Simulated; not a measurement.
# Tl4O6C2, PBE: a self-consistent calculation at fixed positions

Program: an electronic-structure code (development build), plane waves with its own PAW datasets. The cell is a slab in vacuum. It was generated, and needn't be a real material.

## Input

Lengths are in Å, energies in eV and positions fractional. Keys for the starting density, mixing and convergence are left out.

```yaml
crystal:
  lattice:
    - [7.101992, 0.0, 0.0]
    - [-0.864763, 5.997134, 0.0]
    - [0.0, 0.0, 14.423938]
  atoms:
    - { symbol: Tl, position: [0.426314, 0.538081, 0.227368] }
    - { symbol: Tl, position: [0.209227, 0.095374, 0.070048] }
    - { symbol: Tl, position: [0.711117, 0.432085, 0.045196] }
    - { symbol: Tl, position: [0.948453, 0.210772, 0.258974] }
    - { symbol: O, position: [0.694134, 0.920174, 0.224927] }
    - { symbol: O, position: [0.781319, 0.586832, 0.183518] }
    - { symbol: O, position: [0.938692, 0.72746, 0.0467] }
    - { symbol: O, position: [0.861015, 0.052434, 0.096517] }
    - { symbol: O, position: [0.570341, 0.86839, 0.094885] }
    - { symbol: O, position: [0.105552, 0.759648, 0.178794] }
    - { symbol: C, position: [0.729328, 0.972101, 0.135526] }
    - { symbol: C, position: [0.939308, 0.680724, 0.143058] }
kpoints:
  mp_grid: { grid: [3, 3, 1], shift: [0.0, 0.5, 0.0] }
magnetization:
  spin_polarized: false
scf:
  occupations: { method: fermi_dirac }
  lower_state_search: "off"
hamiltonian:
  pseudopotentials: { kind: paw }
  xc: pbe
basis:
  ecutwfc: 420
```

## Result

- Free energy: -49676.2032 eV per cell, -4139.6836 eV per atom (its zero depends on the PAW datasets)
- Energy extrapolated to zero smearing: -49676.2023 eV per cell
- Valence electrons: 96
- k-points at the start of the run: 5
- Spin: not polarised

Electrons near each atom are the smooth valence density's integral over a sphere (radii in Å: Tl 1.40, O 0.95, C 1.06). The spheres may overlap, only waves up to 11 Å⁻¹ are summed, and the values aren't ionic charges.

| Atom | Electrons |
|---|---|
| Tl 1 | 11.10 |
| Tl 2 | 11.13 |
| Tl 3 | 11.35 |
| Tl 4 | 11.20 |
| O 5 | 5.85 |
| O 6 | 5.90 |
| O 7 | 5.77 |
| O 8 | 6.19 |
| O 9 | 5.82 |
| O 10 | 5.85 |
| C 11 | 6.31 |
| C 12 | 5.36 |

Long-wave Fourier components of the smooth valence density, as its integral over the cell times exp(-iG·r), in electrons:

| h k l | d, Å | Re | Im |
|---|---|---|---|
| 0 0 1 | 14.424 | 51.0 | -64.8 |
| 0 0 2 | 7.212 | -10.6 | -48.1 |
| 1 0 0 | 7.029 | 10.9 | 19.9 |
| 1 0 1 | 6.319 | 17.5 | 4.95 |
| 1 0 -1 | 6.319 | -6.89 | 19.0 |
| 0 1 0 | 5.997 | 2.04 | 4.50 |
| 0 1 1 | 5.538 | 8.54 | 4.29 |
| 0 1 -1 | 5.538 | -0.50 | 5.42 |
| 1 0 2 | 5.034 | 10.2 | -4.03 |
| 1 0 -2 | 5.034 | -10.4 | 4.63 |
| 1 -1 0 | 4.922 | 13.5 | 0.86 |
| 0 0 3 | 4.808 | -10.2 | -8.02 |
| 1 -1 1 | 4.659 | 18.2 | -23.5 |
| 1 -1 -1 | 4.659 | -4.35 | -4.78 |

This state isn't known to be the ground state.
